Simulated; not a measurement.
# Si4N6Na2, PBE: a self-consistent calculation at fixed positions

Program: an electronic-structure code (development build), plane waves with its own PAW datasets. The cell matches entry 4030500 of the Crystallography Open Database, at 0.979 times its volume per atom.

## Input

Lengths are in Å, energies in eV and positions fractional. Keys for the starting density, mixing and convergence are left out.

```yaml
crystal:
  lattice:
    - [4.70076, 2.731684, 0.0]
    - [4.70076, -2.731684, 0.0]
    - [0.0, 0.0, -4.843749]
  atoms:
    - { symbol: Si, position: [0.019, 0.323, 0.0] }
    - { symbol: Si, position: [0.981, 0.677, 0.5] }
    - { symbol: Si, position: [0.677, 0.981, 0.0] }
    - { symbol: Si, position: [0.323, 0.019, 0.5] }
    - { symbol: "N", position: [0.077, 0.373, 0.627] }
    - { symbol: "N", position: [0.923, 0.627, 0.127] }
    - { symbol: "N", position: [0.627, 0.923, 0.627] }
    - { symbol: "N", position: [0.373, 0.077, 0.127] }
    - { symbol: "N", position: [0.195, 0.805, 0.524] }
    - { symbol: "N", position: [0.805, 0.195, 0.024] }
    - { symbol: Na, position: [0.343, 0.657, 0.025] }
    - { symbol: Na, position: [0.657, 0.343, 0.525] }
kpoints:
  mp_grid: { grid: [4, 4, 4], shift: [0.0, 0.0, 0.5] }
magnetization:
  spin_polarized: false
scf:
  occupations: { method: fermi_dirac }
  lower_state_search: "off"
hamiltonian:
  pseudopotentials: { kind: paw }
  xc: pbe
basis:
  ecutwfc: 420
```

## Result

- Free energy: -7829.8615 eV per cell, -652.4885 eV per atom (its zero depends on the PAW datasets)
- Energy extrapolated to zero smearing: -7829.8615 eV per cell
- Valence electrons: 64
- k-points at the start of the run: 14
- Spin: not polarised

Electrons near each atom are the smooth valence density's integral over a sphere (radii in Å: Si 1.40, N 1.02, Na 1.40). The spheres may overlap, only waves up to 11 Å⁻¹ are summed, and the values aren't ionic charges.

| Atom | Electrons |
|---|---|
| Si 1 | 5.99 |
| Si 2 | 5.99 |
| Si 3 | 5.99 |
| Si 4 | 5.99 |
| N 5 | 5.35 |
| N 6 | 5.35 |
| N 7 | 5.35 |
| N 8 | 5.35 |
| N 9 | 5.31 |
| N 10 | 5.31 |
| Na 11 | 8.47 |
| Na 12 | 8.47 |

Long-wave Fourier components of the smooth valence density, as its integral over the cell times exp(-iG·r), in electrons:

| h k l | d, Å | Re | Im |
|---|---|---|---|
| 0 1 0 | 4.724 | -1.36 | 0.00 |
| 1 0 0 | 4.724 | -1.36 | 0.00 |
| 1 1 0 | 4.701 | 2.79 | 0.00 |
| 0 1 1 | 3.382 | 2.12 | 3.58 |
| 0 1 -1 | 3.382 | -2.12 | 3.58 |
| 1 0 1 | 3.382 | -2.12 | -3.58 |
| 1 0 -1 | 3.382 | 2.12 | -3.58 |
| 1 -1 0 | 2.732 | -15.1 | 0.00 |
| 1 2 0 | 2.718 | -9.80 | 0.00 |
| 2 1 0 | 2.718 | -9.80 | 0.00 |
| 0 0 2 | 2.422 | 18.7 | -17.2 |
| 1 -1 1 | 2.379 | -5.65 | 8.31 |
| 1 -1 -1 | 2.379 | 5.65 | 8.31 |
| 1 2 1 | 2.371 | -2.17 | 2.91 |

This state isn't known to be the ground state.
